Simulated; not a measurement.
# La7P8, PBE: a self-consistent calculation at fixed positions

Program: an electronic-structure code (development build), plane waves with its own PAW datasets. The cell is a crystal's, with a point defect. It was generated, and needn't be a real material.

## Input

Lengths are in Å, energies in eV and positions fractional. Keys for the starting density, mixing and convergence are left out.

```yaml
crystal:
  lattice:
    - [-5.756641, -5.730663, 0.018298]
    - [5.791568, -0.053224, 5.697821]
    - [-5.765163, -0.009776, 5.671416]
  atoms:
    - { symbol: La, position: [0.992154, 0.995307, 0.002558] }
    - { symbol: La, position: [0.005035, 0.500322, 0.996993] }
    - { symbol: La, position: [0.003205, 0.998741, 0.50475] }
    - { symbol: La, position: [0.499666, 0.498631, 0.493071] }
    - { symbol: La, position: [0.997256, 0.504535, 0.495637] }
    - { symbol: La, position: [0.508744, 0.001754, 0.998542] }
    - { symbol: La, position: [0.485539, 0.48881, 0.011436] }
    - { symbol: P, position: [0.480857, 0.236582, 0.269933] }
    - { symbol: P, position: [0.504045, 0.757566, 0.253715] }
    - { symbol: P, position: [0.99165, 0.246371, 0.755873] }
    - { symbol: P, position: [0.508958, 0.251321, 0.749343] }
    - { symbol: P, position: [0.003177, 0.751391, 0.755396] }
    - { symbol: P, position: [0.494611, 0.746265, 0.758687] }
    - { symbol: P, position: [0.001979, 0.249921, 0.245721] }
    - { symbol: P, position: [0.002246, 0.749618, 0.245684] }
kpoints:
  mp_grid: { grid: [3, 3, 3], shift: [0.5, 0.5, 0.0] }
magnetization:
  spin_polarized: false
scf:
  occupations: { method: fermi_dirac }
  lower_state_search: "off"
hamiltonian:
  pseudopotentials: { kind: paw }
  xc: pbe
basis:
  ecutwfc: 420
```

## Result

- Free energy: -49812.1213 eV per cell, -3320.8081 eV per atom (its zero depends on the PAW datasets)
- Energy extrapolated to zero smearing: -49811.9426 eV per cell
- Valence electrons: 117
- k-points at the start of the run: 14
- Spin: not polarised

Electrons near each atom are the smooth valence density's integral over a sphere (radii in Å: La 1.40, P 1.39). The spheres may overlap, only waves up to 11 Å⁻¹ are summed, and the values aren't ionic charges.

| Atom | Electrons |
|---|---|
| La 1 | 8.34 |
| La 2 | 8.34 |
| La 3 | 8.33 |
| La 4 | 8.32 |
| La 5 | 8.32 |
| La 6 | 8.34 |
| La 7 | 8.34 |
| P 8 | 4.57 |
| P 9 | 4.54 |
| P 10 | 4.73 |
| P 11 | 4.50 |
| P 12 | 4.53 |
| P 13 | 4.53 |
| P 14 | 4.56 |
| P 15 | 4.70 |

Long-wave Fourier components of the smooth valence density, as its integral over the cell times exp(-iG·r), in electrons:

| h k l | d, Å | Re | Im |
|---|---|---|---|
| 0 1 0 | 6.677 | -8.08 | -0.18 |
| 1 0 1 | 6.623 | -8.42 | 0.84 |
| 0 0 1 | 6.607 | 8.74 | -0.85 |
| 1 -1 0 | 6.595 | 8.25 | 0.30 |
| 1 -1 1 | 5.778 | -8.05 | 0.96 |
| 1 0 0 | 5.752 | 8.08 | -0.46 |
| 0 1 1 | 5.684 | 7.94 | 0.68 |
| 0 1 -1 | 4.092 | 5.97 | -0.48 |
| 1 1 1 | 4.066 | -5.94 | 2.47 |
| 1 -2 0 | 4.061 | 5.93 | 0.61 |
| 2 -1 1 | 4.061 | 5.94 | 1.22 |
| 1 0 2 | 4.043 | 5.89 | -0.82 |
| 1 -1 -1 | 4.021 | -5.94 | 2.66 |
| 1 -2 1 | 3.493 | -5.17 | 0.53 |

This state isn't known to be the ground state.
